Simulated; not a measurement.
# PtSnNa2F4, a composed functional: a self-consistent calculation at fixed positions

Program: an electronic-structure code (development build), plane waves with its own PAW datasets. The cell is a known structure type with other elements put in, at an estimated volume. It was generated, and needn't be a real material.

## Input

Lengths are in Å, energies in eV and positions fractional. Keys for the starting density, mixing and convergence are left out.

```yaml
crystal:
  lattice:
    - [4.192873, 4.255662, 0.0]
    - [4.192873, -4.255662, 0.0]
    - [4.199288, 0.0, -4.224286]
  atoms:
    - { symbol: Pt, position: [0.0054, 0.9946, 0.5] }
    - { symbol: Sn, position: [0.25505, 0.74495, 0.0] }
    - { symbol: Na, position: [0.7966, 0.2034, 0.0] }
    - { symbol: Na, position: [0.5373, 0.4627, 0.5] }
    - { symbol: F, position: [0.6156, 0.8502, 0.9741] }
    - { symbol: F, position: [0.1498, 0.3844, 0.0259] }
    - { symbol: F, position: [0.3335, 0.0803, 0.5618] }
    - { symbol: F, position: [0.9197, 0.6665, 0.4382] }
kpoints:
  mp_grid: { grid: [4, 4, 4], shift: [0.0, 0.0, 0.5] }
magnetization:
  spin_polarized: false
scf:
  occupations: { method: fermi_dirac }
  lower_state_search: "off"
hamiltonian:
  pseudopotentials: { kind: paw }
  xc: { exchange: r2scan, correlation: pbe }
basis:
  ecutwfc: 500
```

## Result

- Free energy: -24789.0701 eV per cell, -3098.6338 eV per atom (its zero depends on the PAW datasets)
- Energy extrapolated to zero smearing: -24789.0506 eV per cell
- Valence electrons: 78
- k-points at the start of the run: 20
- Spin: not polarised

Electrons near each atom are the smooth valence density's integral over a sphere (radii in Å: Pt 1.40, Sn 1.40, Na 1.40, F 0.96). The spheres may overlap, only waves up to 11 Å⁻¹ are summed, and the values aren't ionic charges.

| Atom | Electrons |
|---|---|
| Pt 1 | 16.82 |
| Sn 2 | 12.14 |
| Na 3 | 8.13 |
| Na 4 | 8.19 |
| F 5 | 6.74 |
| F 6 | 6.74 |
| F 7 | 6.74 |
| F 8 | 6.74 |

Long-wave Fourier components of the smooth valence density, as its integral over the cell times exp(-iG·r), in electrons:

| h k l | d, Å | Re | Im |
|---|---|---|---|
| 0 1 1 | 4.880 | -6.99 | 8.20 |
| 1 0 1 | 4.880 | -6.99 | -8.20 |
| 0 1 0 | 4.875 | 10.7 | 5.60 |
| 1 0 0 | 4.875 | 10.7 | -5.60 |
| 1 -1 0 | 4.256 | 5.03 | 0.40 |
| 0 0 1 | 4.224 | -3.12 | 0.00 |
| 1 1 1 | 4.193 | -3.14 | 0.00 |
| 1 -1 1 | 2.998 | -29.2 | 28.9 |
| 1 -1 -1 | 2.998 | -29.2 | 28.9 |
| 0 2 1 | 2.987 | -31.6 | 13.1 |
| 2 0 1 | 2.987 | -31.6 | -13.1 |
| 1 1 2 | 2.978 | 12.1 | 0.00 |
| 1 1 0 | 2.974 | 12.0 | 0.00 |
| 1 -2 -1 | 2.561 | -7.77 | -3.03 |

This state isn't known to be the ground state.
